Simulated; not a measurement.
# Si4Cm4, PBE +U: a self-consistent calculation at fixed positions

Program: an electronic-structure code (development build), plane waves with its own PAW datasets. The cell matches entry 1536275 of the Crystallography Open Database, at 0.967 times its volume per atom.

## Input

Lengths are in Å, energies in eV and positions fractional. Keys for the starting density, mixing and convergence are left out.

```yaml
crystal:
  lattice:
    - [5.88842787, 0.0, 0.0]
    - [0.0, 8.17892148, 0.0]
    - [0.0, 0.0, 3.87089464]
  atoms:
    - { symbol: Si, position: [0.611, 0.25, 0.028], spin: 0.0 }
    - { symbol: Si, position: [0.889, 0.75, 0.528], spin: 0.0 }
    - { symbol: Si, position: [0.111, 0.25, 0.472], spin: 0.0 }
    - { symbol: Si, position: [0.389, 0.75, 0.972], spin: 0.0 }
    - { symbol: Cm, position: [0.125, 0.25, 0.18], spin: 7.0 }
    - { symbol: Cm, position: [0.375, 0.75, 0.68], spin: 7.0 }
    - { symbol: Cm, position: [0.625, 0.25, 0.32], spin: 7.0 }
    - { symbol: Cm, position: [0.875, 0.75, 0.82], spin: 7.0 }
kpoints:
  mp_grid: { grid: [3, 3, 5], shift: [0.5, 0.0, 0.5] }
magnetization:
  spin_polarized: true
scf:
  occupations: { method: fermi_dirac }
  lower_state_search: full
hamiltonian:
  pseudopotentials: { kind: paw }
  xc: pbe
  hubbard:
    projectors: all-electron-ortho-atomic
    sites: [{ species: Cm, l: f, u: 7.87, j: 0.63 }]
basis:
  ecutwfc: 420
```

## Result

- Free energy: -66961.8846 eV per cell, -8370.2356 eV per atom (its zero depends on the PAW datasets)
- Energy extrapolated to zero smearing: -66961.7879 eV per cell
- Valence electrons: 88
- k-points at the start of the run: 23 (the crystal's symmetry wasn't imposed)
- Spin: collinear
- Total spin moment of the cell: about 0.0 μB

Electrons near each atom are the smooth valence density's integral over a sphere (radii in Å: Si 1.40, Cm 1.40). The spheres may overlap, only waves up to 11 Å⁻¹ are summed, and the values aren't ionic charges. The spin moments are the program's own, from other spheres that don't overlap.

| Atom | Electrons | Spin moment, μB |
|---|---|---|
| Si 1 | 13.06 | -0.05 |
| Si 2 | 13.06 | 0.05 |
| Si 3 | 13.06 | 0.05 |
| Si 4 | 13.06 | -0.05 |
| Cm 5 | 17.52 | 2.00 |
| Cm 6 | 17.52 | -2.00 |
| Cm 7 | 17.52 | -2.00 |
| Cm 8 | 17.52 | 2.00 |

Long-wave Fourier components of the smooth valence density, as its integral over the cell times exp(-iG·r), in electrons:

| h k l | d, Å | Re | Im |
|---|---|---|---|
| 0 2 0 | 4.090 | -59.9 | 0.00 |
| 0 1 1 | 3.499 | -43.0 | 0.00 |
| 0 1 -1 | 3.499 | 43.0 | 0.00 |
| 1 0 1 | 3.235 | 7.59 | 0.00 |
| 1 0 -1 | 3.235 | 7.59 | 0.00 |
| 1 1 1 | 3.008 | -8.18 | 0.00 |
| 1 1 -1 | 3.008 | -8.18 | 0.00 |
| 1 -1 1 | 3.008 | 8.18 | 0.00 |
| 1 -1 -1 | 3.008 | 8.18 | 0.00 |
| 2 0 0 | 2.944 | 0.85 | 0.00 |
| 2 1 0 | 2.770 | -40.7 | 0.00 |
| 2 -1 0 | 2.770 | 40.7 | 0.00 |
| 1 2 1 | 2.537 | -7.29 | 0.00 |
| 1 2 -1 | 2.537 | -7.29 | 0.00 |

This state isn't known to be the ground state. An open f shell has many self-consistent states, and a run often ends in a higher one.
